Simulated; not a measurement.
# As2Al2N9Cs2, a composed functional: a self-consistent calculation at fixed positions

Program: an electronic-structure code (development build), plane waves with its own PAW datasets. The cell is a known structure type with other elements put in, at an estimated volume. It was generated, and needn't be a real material.

## Input

Lengths are in Å, energies in eV and positions fractional. Keys for the starting density, mixing and convergence are left out.

```yaml
crystal:
  lattice:
    - [7.21179, 0.0, 0.0]
    - [-0.740651, 8.146303, 0.0]
    - [-1.570865, -1.634694, 4.46921]
  atoms:
    - { symbol: As, position: [0.8555, 0.2769, 0.1248] }
    - { symbol: As, position: [0.1445, 0.7231, 0.8752] }
    - { symbol: Al, position: [0.7241, 0.4694, 0.6738] }
    - { symbol: Al, position: [0.2759, 0.5306, 0.3262] }
    - { symbol: "N", position: [0.79, 0.2812, 0.436] }
    - { symbol: "N", position: [0.21, 0.7188, 0.564] }
    - { symbol: "N", position: [0.772, 0.1098, 0.878] }
    - { symbol: "N", position: [0.228, 0.8902, 0.122] }
    - { symbol: "N", position: [0.762, 0.432, 0.041] }
    - { symbol: "N", position: [0.238, 0.568, 0.959] }
    - { symbol: "N", position: [0.913, 0.6721, 0.792] }
    - { symbol: "N", position: [0.087, 0.3279, 0.208] }
    - { symbol: "N", position: [0.5, 0.5, 0.5] }
    - { symbol: Cs, position: [0.7033, 0.8477, 0.2835] }
    - { symbol: Cs, position: [0.2967, 0.1523, 0.7165] }
kpoints:
  mp_grid: { grid: [3, 3, 4], shift: [0.0, 0.5, 0.0] }
magnetization:
  spin_polarized: false
scf:
  occupations: { method: fermi_dirac }
  lower_state_search: "off"
hamiltonian:
  pseudopotentials: { kind: paw }
  xc: { exchange: { rpw86: 0.42, pbe: 0.58 }, correlation: lda }
basis:
  ecutwfc: 420
```

## Result

- Free energy: -25949.8491 eV per cell, -1729.9899 eV per atom (its zero depends on the PAW datasets)
- Energy extrapolated to zero smearing: -25949.5655 eV per cell
- Valence electrons: 99
- k-points at the start of the run: 19
- Spin: not polarised

Electrons near each atom are the smooth valence density's integral over a sphere (radii in Å: As 1.40, Al 1.40, N 1.02, Cs 1.40). The spheres may overlap, only waves up to 11 Å⁻¹ are summed, and the values aren't ionic charges.

| Atom | Electrons |
|---|---|
| As 1 | 18.14 |
| As 2 | 18.14 |
| Al 3 | 4.01 |
| Al 4 | 4.01 |
| N 5 | 4.89 |
| N 6 | 4.89 |
| N 7 | 5.32 |
| N 8 | 5.32 |
| N 9 | 5.14 |
| N 10 | 5.14 |
| N 11 | 5.21 |
| N 12 | 5.21 |
| N 13 | 4.99 |
| Cs 14 | 6.71 |
| Cs 15 | 6.71 |

Long-wave Fourier components of the smooth valence density, as its integral over the cell times exp(-iG·r), in electrons:

| h k l | d, Å | Re | Im |
|---|---|---|---|
| 0 1 0 | 7.651 | -13.0 | 0.00 |
| 1 0 0 | 6.707 | 19.4 | 0.00 |
| 1 -1 0 | 5.641 | -28.1 | 0.00 |
| 0 1 -1 | 4.610 | 14.7 | 0.00 |
| 1 1 0 | 4.603 | 21.0 | 0.00 |
| 1 0 -1 | 4.544 | 1.10 | 0.00 |
| 0 0 1 | 4.469 | 18.0 | 0.00 |
| 1 1 -1 | 4.331 | 25.8 | 0.00 |
| 0 2 0 | 3.825 | -23.2 | 0.00 |
| 1 -2 0 | 3.656 | -9.76 | 0.00 |
| 1 -1 -1 | 3.587 | -34.1 | 0.00 |
| 0 2 -1 | 3.576 | -33.4 | 0.00 |
| 1 -1 1 | 3.424 | -1.84 | 0.00 |
| 0 1 1 | 3.386 | -16.3 | 0.00 |

This state isn't known to be the ground state.
